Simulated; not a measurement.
# ErAg2In, r2SCAN: a self-consistent calculation at fixed positions

Program: an electronic-structure code (development build), plane waves with its own PAW datasets. The cell is a crystal's, with a point defect. It was generated, and needn't be a real material.

## Input

Lengths are in Å, energies in eV and positions fractional. Keys for the starting density, mixing and convergence are left out.

```yaml
crystal:
  lattice:
    - [0.010183, 3.376764, 3.417621]
    - [3.370241, 0.007969, 3.419836]
    - [3.386696, 3.395434, -0.008486]
  atoms:
    - { symbol: Er, position: [0.305063, 0.147864, 0.294989] }
    - { symbol: Ag, position: [0.755182, 0.698831, 0.729874] }
    - { symbol: Ag, position: [0.071235, 0.912454, 0.058729] }
    - { symbol: In, position: [0.445751, 0.497574, 0.577855] }
kpoints:
  mp_grid: { grid: [5, 5, 5], shift: [0.5, 0.0, 0.0] }
magnetization:
  spin_polarized: false
scf:
  occupations: { method: cold, width: 0.0444 }
hamiltonian:
  pseudopotentials: { kind: paw }
  xc: r2scan
basis:
  ecutwfc: 500
```

## Result

- Free energy: -32915.8856 eV per cell, -8228.9714 eV per atom (its zero depends on the PAW datasets)
- Energy extrapolated to zero smearing: -32915.8838 eV per cell
- Valence electrons: 73
- k-points at the start of the run: 63
- Spin: not polarised

Electrons near each atom are the smooth valence density's integral over a sphere (radii in Å: Er 1.40, Ag 1.40, In 1.40). The spheres may overlap, only waves up to 11 Å⁻¹ are summed, and the values aren't ionic charges.

| Atom | Electrons |
|---|---|
| Er 1 | 20.20 |
| Ag 2 | 18.24 |
| Ag 3 | 18.25 |
| In 4 | 11.76 |

Long-wave Fourier components of the smooth valence density, as its integral over the cell times exp(-iG·r), in electrons:

| h k l | d, Å | Re | Im |
|---|---|---|---|
| 0 0 1 | 3.934 | -0.93 | -2.47 |
| 1 1 1 | 3.921 | 10.9 | 0.57 |
| 0 1 0 | 3.909 | 8.79 | 8.21 |
| 1 0 0 | 3.905 | -0.60 | -10.5 |
| 1 1 0 | 3.423 | -6.63 | -4.20 |
| 1 0 1 | 3.382 | -8.61 | -3.32 |
| 0 1 1 | 3.373 | -6.04 | -12.8 |
| 0 1 -1 | 2.410 | 29.2 | 23.0 |
| 1 0 -1 | 2.405 | 37.0 | 1.17 |
| 2 1 1 | 2.402 | 35.0 | -5.72 |
| 1 2 1 | 2.401 | 33.3 | 16.6 |
| 1 1 2 | 2.398 | 33.9 | -7.55 |
| 1 -1 0 | 2.379 | 27.5 | -20.5 |
| 1 1 -1 | 2.063 | 8.93 | -0.07 |

This state isn't known to be the ground state.
